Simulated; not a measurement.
# B18Ca12, a composed functional: a self-consistent calculation at fixed positions

Program: an electronic-structure code (development build), plane waves with its own PAW datasets. The cell is a slab in vacuum. It was generated, and needn't be a real material.

## Input

Lengths are in Å, energies in eV and positions fractional. Keys for the starting density, mixing and convergence are left out.

```yaml
crystal:
  lattice:
    - [3.557806, 0.0, 0.0]
    - [1.516273, 10.9647, 0.0]
    - [0.0, 0.0, 19.216006]
  atoms:
    - { symbol: B, position: [0.030354, 0.95765, 0.136386] }
    - { symbol: B, position: [0.006807, 0.966587, 0.315149] }
    - { symbol: B, position: [0.020383, 0.961459, 0.495112] }
    - { symbol: B, position: [0.957742, 0.05151, 0.048894] }
    - { symbol: B, position: [0.000198, 0.051515, 0.221963] }
    - { symbol: B, position: [0.970929, 0.058051, 0.401142] }
    - { symbol: Ca, position: [0.689619, 0.597839, 0.133646] }
    - { symbol: Ca, position: [0.69586, 0.595942, 0.31237] }
    - { symbol: Ca, position: [0.689382, 0.610074, 0.491849] }
    - { symbol: Ca, position: [0.271648, 0.407987, 0.048104] }
    - { symbol: Ca, position: [0.293544, 0.412556, 0.226208] }
    - { symbol: Ca, position: [0.301066, 0.411637, 0.406525] }
    - { symbol: B, position: [0.821453, 0.348802, 0.136752] }
    - { symbol: B, position: [0.813595, 0.351845, 0.315772] }
    - { symbol: B, position: [0.815609, 0.353891, 0.494263] }
    - { symbol: B, position: [0.183196, 0.654969, 0.04606] }
    - { symbol: B, position: [0.169965, 0.663318, 0.224764] }
    - { symbol: B, position: [0.171404, 0.665589, 0.401241] }
    - { symbol: B, position: [0.116801, 0.756694, 0.13389] }
    - { symbol: B, position: [0.123746, 0.766872, 0.31495] }
    - { symbol: B, position: [0.118288, 0.776822, 0.493377] }
    - { symbol: B, position: [0.874471, 0.236833, 0.047047] }
    - { symbol: B, position: [0.903291, 0.247086, 0.225675] }
    - { symbol: B, position: [0.881966, 0.245364, 0.404343] }
    - { symbol: Ca, position: [0.413731, 0.148058, 0.134281] }
    - { symbol: Ca, position: [0.415583, 0.152165, 0.317723] }
    - { symbol: Ca, position: [0.407184, 0.151577, 0.495884] }
    - { symbol: Ca, position: [0.582055, 0.854245, 0.048055] }
    - { symbol: Ca, position: [0.567274, 0.861747, 0.222893] }
    - { symbol: Ca, position: [0.580451, 0.872039, 0.404985] }
kpoints:
  mp_grid: { grid: [5, 2, 1], shift: [0.5, 0.5, 0.0] }
magnetization:
  spin_polarized: false
scf:
  occupations: { method: fermi_dirac }
  lower_state_search: "off"
hamiltonian:
  pseudopotentials: { kind: paw }
  xc: { exchange: { rpw86: 0.52, slater: 0.48 }, correlation: lyp }
basis:
  ecutwfc: 420
```

## Result

- Free energy: -24279.0848 eV per cell, -809.3028 eV per atom (its zero depends on the PAW datasets)
- Energy extrapolated to zero smearing: -24278.7290 eV per cell
- Valence electrons: 174
- k-points at the start of the run: 5
- Spin: not polarised

Electrons near each atom are the smooth valence density's integral over a sphere (radii in Å: B 1.15, Ca 1.40). The spheres may overlap, only waves up to 11 Å⁻¹ are summed, and the values aren't ionic charges.

| Atom | Electrons |
|---|---|
| B 1 | 2.70 |
| B 2 | 2.67 |
| B 3 | 2.43 |
| B 4 | 2.46 |
| B 5 | 2.67 |
| B 6 | 2.71 |
| Ca 7 | 8.87 |
| Ca 8 | 8.83 |
| Ca 9 | 8.66 |
| Ca 10 | 8.67 |
| Ca 11 | 8.85 |
| Ca 12 | 8.84 |
| B 13 | 2.69 |
| B 14 | 2.69 |
| B 15 | 2.39 |
| B 16 | 2.44 |
| B 17 | 2.70 |
| B 18 | 2.67 |
| B 19 | 2.73 |
| B 20 | 2.65 |
| B 21 | 2.48 |
| B 22 | 2.48 |
| B 23 | 2.66 |
| B 24 | 2.71 |
| Ca 25 | 8.76 |
| Ca 26 | 8.77 |
| Ca 27 | 8.57 |
| Ca 28 | 8.59 |
| Ca 29 | 8.73 |
| Ca 30 | 8.73 |

Long-wave Fourier components of the smooth valence density, as its integral over the cell times exp(-iG·r), in electrons:

| h k l | d, Å | Re | Im |
|---|---|---|---|
| 0 0 1 | 19.216 | -12.6 | -101 |
| 0 1 0 | 10.965 | -3.72 | -0.20 |
| 0 0 2 | 9.608 | 11.6 | -3.68 |
| 0 1 1 | 9.523 | -0.71 | 4.12 |
| 0 1 -1 | 9.523 | -0.59 | -1.28 |
| 0 1 2 | 7.226 | 1.20 | 0.44 |
| 0 1 -2 | 7.226 | -0.21 | -0.07 |
| 0 0 3 | 6.405 | -12.2 | -30.2 |
| 0 1 3 | 5.531 | 0.03 | 0.32 |
| 0 1 -3 | 5.531 | -0.47 | -0.29 |
| 0 2 0 | 5.482 | -1.42 | -0.29 |
| 0 2 1 | 5.272 | 1.76 | 9.84 |
| 0 2 -1 | 5.272 | -0.94 | 10.4 |
| 0 0 4 | 4.804 | 7.87 | -5.66 |

This state isn't known to be the ground state.
